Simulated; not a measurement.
# Fe2O6Nd2F, PBE: a self-consistent calculation at fixed positions

Program: an electronic-structure code (development build), plane waves with its own PAW datasets. The cell is a crystal's, with a point defect. It was generated, and needn't be a real material.

## Input

Lengths are in Å, energies in eV and positions fractional. Keys for the starting density, mixing and convergence are left out.

```yaml
crystal:
  lattice:
    - [4.053973, -0.005935, -4.075891]
    - [-0.002811, 4.029058, 0.003124]
    - [4.032488, 0.000313, 4.054406]
  atoms:
    - { symbol: Fe, position: [0.006947, 0.512176, 0.500292] }
    - { symbol: Fe, position: [0.487871, 0.511247, 0.002361] }
    - { symbol: O, position: [0.248889, 0.495444, 0.255788] }
    - { symbol: O, position: [0.733947, 0.499677, 0.75608] }
    - { symbol: O, position: [0.241087, 0.490784, 0.740289] }
    - { symbol: O, position: [0.744969, 0.51015, 0.25391] }
    - { symbol: O, position: [0.007264, 0.005291, 0.508332] }
    - { symbol: O, position: [0.512235, 0.00038, 0.994097] }
    - { symbol: Nd, position: [0.000276, 0.002209, 0.999515] }
    - { symbol: Nd, position: [0.49669, 0.987412, 0.513364] }
    - { symbol: F, position: [0.34705, 0.208328, 0.148378] }
kpoints:
  mp_grid: { grid: [3, 5, 3], shift: [0.0, 0.0, 0.0] }
magnetization:
  spin_polarized: false
scf:
  occupations: { method: fermi_dirac }
  lower_state_search: "off"
hamiltonian:
  pseudopotentials: { kind: paw }
  xc: pbe
basis:
  ecutwfc: 420
```

## Result

- Free energy: -27827.2594 eV per cell, -2529.7509 eV per atom (its zero depends on the PAW datasets)
- Energy extrapolated to zero smearing: -27826.4887 eV per cell
- Valence electrons: 103
- k-points at the start of the run: 23
- Spin: not polarised

Electrons near each atom are the smooth valence density's integral over a sphere (radii in Å: Fe 1.40, O 0.95, Nd 1.40, F 0.96). The spheres may overlap, only waves up to 11 Å⁻¹ are summed, and the values aren't ionic charges.

| Atom | Electrons |
|---|---|
| Fe 1 | 16.14 |
| Fe 2 | 17.01 |
| O 3 | 5.81 |
| O 4 | 5.56 |
| O 5 | 5.61 |
| O 6 | 5.57 |
| O 7 | 5.59 |
| O 8 | 5.71 |
| Nd 9 | 11.35 |
| Nd 10 | 11.34 |
| F 11 | 7.14 |

Long-wave Fourier components of the smooth valence density, as its integral over the cell times exp(-iG·r), in electrons:

| h k l | d, Å | Re | Im |
|---|---|---|---|
| 1 0 0 | 5.749 | -3.96 | -6.90 |
| 0 0 1 | 5.718 | 3.31 | -3.76 |
| 1 0 -1 | 4.065 | -17.0 | -4.07 |
| 1 0 1 | 4.043 | -24.4 | 0.25 |
| 0 1 0 | 4.029 | -17.2 | -3.46 |
| 1 -1 0 | 3.303 | 4.50 | -2.06 |
| 1 1 0 | 3.296 | -5.24 | 2.36 |
| 0 1 1 | 3.294 | -2.54 | -3.71 |
| 0 1 -1 | 3.293 | 4.96 | -3.70 |
| 2 0 0 | 2.874 | 24.0 | 2.94 |
| 1 -1 -1 | 2.864 | 30.8 | 2.57 |
| 1 1 -1 | 2.859 | 21.5 | -2.99 |
| 0 0 2 | 2.859 | 24.2 | -6.02 |
| 1 -1 1 | 2.856 | 24.3 | -3.99 |

This state isn't known to be the ground state.
